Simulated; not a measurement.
# S6PdTa2, PBE: a self-consistent calculation at fixed positions

Program: an electronic-structure code (development build), plane waves with its own PAW datasets. The cell is strained, with displaced atoms. It was generated, and needn't be a real material.

## Input

Lengths are in Å, energies in eV and positions fractional. Keys for the starting density, mixing and convergence are left out.

```yaml
crystal:
  lattice:
    - [0.000515, 3.327641, -0.010739]
    - [5.712623, -1.662893, 0.031587]
    - [-1.564142, 1.693067, -9.149634]
  atoms:
    - { symbol: S, position: [0.980058, 0.79595, 0.765767] }
    - { symbol: S, position: [0.013504, 0.242973, 0.24465] }
    - { symbol: Pd, position: [0.962313, 0.958998, 0.995595] }
    - { symbol: S, position: [0.761387, 0.685913, 0.134396] }
    - { symbol: S, position: [0.206852, 0.323658, 0.881022] }
    - { symbol: Ta, position: [0.350199, 0.911091, 0.290919] }
    - { symbol: Ta, position: [0.707242, 0.062168, 0.69685] }
    - { symbol: S, position: [0.271084, 0.228882, 0.530028] }
    - { symbol: S, position: [0.688328, 0.769053, 0.458436] }
kpoints:
  mp_grid: { grid: [6, 3, 2], shift: [0.5, 0.0, 0.5] }
magnetization:
  spin_polarized: false
scf:
  occupations: { method: fermi_dirac }
  lower_state_search: "off"
hamiltonian:
  pseudopotentials: { kind: paw }
  xc: pbe
total_charge: 1
basis:
  ecutwfc: 420
```

## Result

- Free energy: -32264.9042 eV per cell, -3584.9894 eV per atom (its zero depends on the PAW datasets)
- Energy extrapolated to zero smearing: -32264.8279 eV per cell
- Valence electrons: 79
- k-points at the start of the run: 18
- Spin: not polarised

Electrons near each atom are the smooth valence density's integral over a sphere (radii in Å: S 1.32, Pd 1.40, Ta 1.40). The spheres may overlap, only waves up to 11 Å⁻¹ are summed, and the values aren't ionic charges.

| Atom | Electrons |
|---|---|
| S 1 | 5.59 |
| S 2 | 5.15 |
| Pd 3 | 17.50 |
| S 4 | 5.58 |
| S 5 | 5.15 |
| Ta 6 | 11.17 |
| Ta 7 | 11.21 |
| S 8 | 5.29 |
| S 9 | 5.36 |

Long-wave Fourier components of the smooth valence density, as its integral over the cell times exp(-iG·r), in electrons:

| h k l | d, Å | Re | Im |
|---|---|---|---|
| 0 0 1 | 9.137 | 7.85 | -0.58 |
| 0 1 0 | 5.627 | 32.2 | 5.45 |
| 0 1 -1 | 5.211 | -1.61 | 2.00 |
| 0 0 2 | 4.568 | -1.61 | 0.73 |
| 0 1 1 | 4.459 | 13.0 | 5.48 |
| 0 1 -2 | 3.892 | 2.50 | 1.98 |
| 0 1 2 | 3.280 | -0.47 | 1.05 |
| 1 -1 1 | 3.172 | 9.26 | 1.13 |
| 1 0 0 | 3.168 | 11.0 | 4.03 |
| 1 0 1 | 3.122 | 8.56 | 5.29 |
| 1 -1 0 | 3.113 | 12.6 | 4.01 |
| 0 0 3 | 3.046 | 12.8 | 2.33 |
| 0 1 -3 | 2.897 | 13.4 | 1.85 |
| 1 -1 2 | 2.892 | 22.9 | -1.54 |

This state isn't known to be the ground state.
